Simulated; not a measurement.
# Ni3Ta, r2SCAN: a self-consistent calculation at fixed positions

Program: an electronic-structure code (development build), plane waves with its own PAW datasets. The cell is a slab in vacuum. It was generated, and needn't be a real material.

## Input

Lengths are in Å, energies in eV and positions fractional. Keys for the starting density, mixing and convergence are left out.

```yaml
crystal:
  lattice:
    - [4.392242, 0.0, 0.0]
    - [1.400385, -3.221869, 0.0]
    - [0.0, 0.0, 19.21545417]
  atoms:
    - { symbol: Ni, position: [0.646528, 0.159992, 0.48623204] }
    - { symbol: Ni, position: [0.839015, 0.550847, 0.55764772] }
    - { symbol: Ta, position: [0.22272, 0.882545, 0.52951638] }
    - { symbol: Ni, position: [0.063852, 0.466452, 0.44235228] }
kpoints:
  mp_grid: { grid: [5, 6, 1], shift: [0.5, 0.0, 0.0] }
magnetization:
  spin_polarized: false
scf:
  occupations: { method: fermi_dirac }
  lower_state_search: "off"
hamiltonian:
  pseudopotentials: { kind: paw }
  xc: r2scan
efield:
  axis: 3
  dipole_correction: true
  amplitude: 0.293
basis:
  ecutwfc: 500
```

## Result

- Free energy: -27475.9390 eV per cell, -6868.9847 eV per atom (its zero depends on the PAW datasets)
- Energy extrapolated to zero smearing: -27475.8478 eV per cell
- Valence electrons: 67
- k-points at the start of the run: 16
- Spin: not polarised

Electrons near each atom are the smooth valence density's integral over a sphere (radii in Å: Ni 1.38, Ta 1.40). The spheres may overlap, only waves up to 11 Å⁻¹ are summed, and the values aren't ionic charges.

| Atom | Electrons |
|---|---|
| Ni 1 | 17.94 |
| Ni 2 | 18.00 |
| Ta 3 | 11.36 |
| Ni 4 | 17.62 |

Long-wave Fourier components of the smooth valence density, as its integral over the cell times exp(-iG·r), in electrons:

| h k l | d, Å | Re | Im |
|---|---|---|---|
| 0 0 1 | 19.215 | -63.7 | 0.78 |
| 0 0 2 | 9.608 | 54.5 | -1.31 |
| 0 0 3 | 6.405 | -41.3 | 1.41 |
| 0 0 4 | 4.804 | 26.3 | -1.06 |
| 1 0 0 | 4.028 | 14.3 | 10.7 |
| 1 0 1 | 3.942 | -16.9 | -11.3 |
| 1 0 -1 | 3.942 | -8.70 | -9.41 |
| 0 0 5 | 3.843 | -11.8 | 0.35 |
| 1 0 2 | 3.715 | 16.0 | 11.0 |
| 1 0 -2 | 3.715 | 1.27 | 7.67 |
| 1 0 3 | 3.410 | -11.6 | -9.83 |
| 1 0 -3 | 3.410 | 6.53 | -5.91 |
| 0 1 0 | 3.222 | -14.3 | -5.78 |
| 1 1 0 | 3.219 | -14.1 | 2.67 |

This state isn't known to be the ground state.
